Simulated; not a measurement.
# V2Cr4O6, PBE: a self-consistent calculation at fixed positions

Program: an electronic-structure code (development build), plane waves with its own PAW datasets. The cell is a known structure type with other elements put in, at an estimated volume. It was generated, and needn't be a real material.

## Input

Lengths are in Å, energies in eV and positions fractional. Keys for the starting density, mixing and convergence are left out.

```yaml
crystal:
  lattice:
    - [9.35842266, 0.0, 0.0]
    - [0.0, 3.95891597, 0.0]
    - [0.0, 0.0, 3.18097816]
  atoms:
    - { symbol: V, position: [0.25, 0.25, 0.3432] }
    - { symbol: V, position: [0.75, 0.75, 0.6568] }
    - { symbol: Cr, position: [0.0843, 0.75, 0.8067] }
    - { symbol: Cr, position: [0.4157, 0.75, 0.8067] }
    - { symbol: Cr, position: [0.5843, 0.25, 0.1933] }
    - { symbol: Cr, position: [0.9157, 0.25, 0.1933] }
    - { symbol: O, position: [0.25, 0.75, 0.437] }
    - { symbol: O, position: [0.75, 0.25, 0.563] }
    - { symbol: O, position: [0.09, 0.25, 0.866] }
    - { symbol: O, position: [0.41, 0.25, 0.866] }
    - { symbol: O, position: [0.59, 0.75, 0.134] }
    - { symbol: O, position: [0.91, 0.75, 0.134] }
kpoints:
  mp_grid: { grid: [2, 5, 6], shift: [0.0, 0.5, 0.0] }
magnetization:
  spin_polarized: true
scf:
  occupations: { method: fermi_dirac }
hamiltonian:
  pseudopotentials: { kind: paw }
  xc: pbe
total_charge: 2
basis:
  ecutwfc: 420
```

## Result

- Free energy: -22773.0770 eV per cell, -1897.7564 eV per atom (its zero depends on the PAW datasets)
- Energy extrapolated to zero smearing: -22772.9433 eV per cell
- Valence electrons: 116
- k-points at the start of the run: 32 (the crystal's symmetry wasn't imposed)
- Spin: collinear
- Total spin moment of the cell: about 0.0 μB

Electrons near each atom are the smooth valence density's integral over a sphere (radii in Å: V 1.40, Cr 1.40, O 0.95). The spheres may overlap, only waves up to 11 Å⁻¹ are summed, and the values aren't ionic charges. The spin moments are the program's own, from other spheres that don't overlap.

| Atom | Electrons | Spin moment, μB |
|---|---|---|
| V 1 | 12.35 | 1.55 |
| V 2 | 12.35 | -1.55 |
| Cr 3 | 13.79 | -2.55 |
| Cr 4 | 13.79 | -2.55 |
| Cr 5 | 13.79 | 2.55 |
| Cr 6 | 13.79 | 2.55 |
| O 7 | 5.77 | -0.05 |
| O 8 | 5.77 | 0.05 |
| O 9 | 5.74 | 0.01 |
| O 10 | 5.74 | 0.01 |
| O 11 | 5.74 | -0.01 |
| O 12 | 5.74 | -0.01 |

Long-wave Fourier components of the smooth valence density, as its integral over the cell times exp(-iG·r), in electrons:

| h k l | d, Å | Re | Im |
|---|---|---|---|
| 2 0 0 | 4.679 | 0.06 | 0.00 |
| 1 1 0 | 3.646 | 1.71 | 0.00 |
| 1 -1 0 | 3.646 | -1.71 | 0.00 |
| 0 0 1 | 3.181 | 7.74 | 0.00 |
| 1 0 1 | 3.012 | 7.51 | 0.00 |
| 1 0 -1 | 3.012 | -7.51 | 0.00 |
| 2 0 1 | 2.631 | 26.1 | 0.00 |
| 2 0 -1 | 2.631 | 26.1 | 0.00 |
| 0 1 1 | 2.480 | -28.1 | 0.00 |
| 0 1 -1 | 2.480 | 28.1 | 0.00 |
| 3 1 0 | 2.450 | 23.7 | 0.00 |
| 3 -1 0 | 2.450 | -23.7 | 0.00 |
| 1 1 1 | 2.397 | 1.03 | 0.00 |
| 1 1 -1 | 2.397 | 1.03 | 0.00 |

This state isn't known to be the ground state.
